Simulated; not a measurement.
# RhLiO2, PBE with spin-orbit coupling: a self-consistent calculation at fixed positions

Program: an electronic-structure code (development build), plane waves with its own PAW datasets. The cell matches entry 1008161 of the Crystallography Open Database, at 0.997 times its volume per atom.

## Input

Lengths are in Å, energies in eV and positions fractional. Keys for the starting density, mixing and convergence are left out.

```yaml
crystal:
  lattice:
    - [3.017271, 0.0, 0.0]
    - [-1.508635, 2.613036, 0.0]
    - [-1.508635, 0.871012, 4.762362]
  atoms:
    - { symbol: Rh, position: [0.0, 0.0, 0.0], spin: 1, spin_axis: [-0.2975, 0.17176, 0.93914] }
    - { symbol: Li, position: [0.5, 0.5, 0.5] }
    - { symbol: O, position: [0.25, 0.75, 0.75] }
    - { symbol: O, position: [0.75, 0.25, 0.25] }
kpoints:
  mp_grid: { grid: [7, 7, 4], shift: [0.5, 0.5, 0.5] }
magnetization:
  noncollinear: true
  spin_orbit: true
scf:
  occupations: { method: fermi_dirac, width: 0.1422 }
hamiltonian:
  pseudopotentials: { kind: paw_fr }
  xc: pbe
basis:
  ecutwfc: 420
```

## Result

- Free energy: -7744.0821 eV per cell, -1936.0205 eV per atom (its zero depends on the PAW datasets)
- Energy extrapolated to zero smearing: -7744.0770 eV per cell
- Valence electrons: 32
- k-points at the start of the run: 98
- Spin: spinor wavefunctions, with every site's spin moment under 0.01 μB

Electrons near each atom are the smooth valence density's integral over a sphere (radii in Å: Rh 1.40, Li 1.40, O 0.95). The spheres may overlap, only waves up to 11 Å⁻¹ are summed, and the values aren't ionic charges.

| Atom | Electrons |
|---|---|
| Rh 1 | 16.46 |
| Li 2 | 3.34 |
| O 3 | 5.65 |
| O 4 | 5.65 |

Long-wave Fourier components of the smooth valence density, as its integral over the cell times exp(-iG·r), in electrons:

| h k l | d, Å | Re | Im |
|---|---|---|---|
| 0 0 1 | 4.762 | 11.5 | 0.00 |
| 0 1 0 | 2.570 | 7.52 | 0.00 |
| 1 0 0 | 2.570 | 7.52 | 0.00 |
| 1 -1 -1 | 2.570 | 7.52 | 0.00 |
| 0 1 1 | 2.454 | 2.86 | 0.00 |
| 1 0 -1 | 2.454 | 2.86 | 0.00 |
| 1 -1 0 | 2.454 | 2.86 | 0.00 |
| 0 0 2 | 2.381 | 2.82 | 0.00 |
| 0 1 -1 | 2.109 | 15.1 | 0.00 |
| 1 0 1 | 2.109 | 15.1 | 0.00 |
| 1 -1 -2 | 2.109 | 15.1 | 0.00 |
| 0 1 2 | 1.928 | 4.95 | 0.00 |
| 1 0 -2 | 1.928 | 4.95 | 0.00 |
| 1 -1 1 | 1.928 | 4.95 | 0.00 |

This state isn't known to be the ground state.
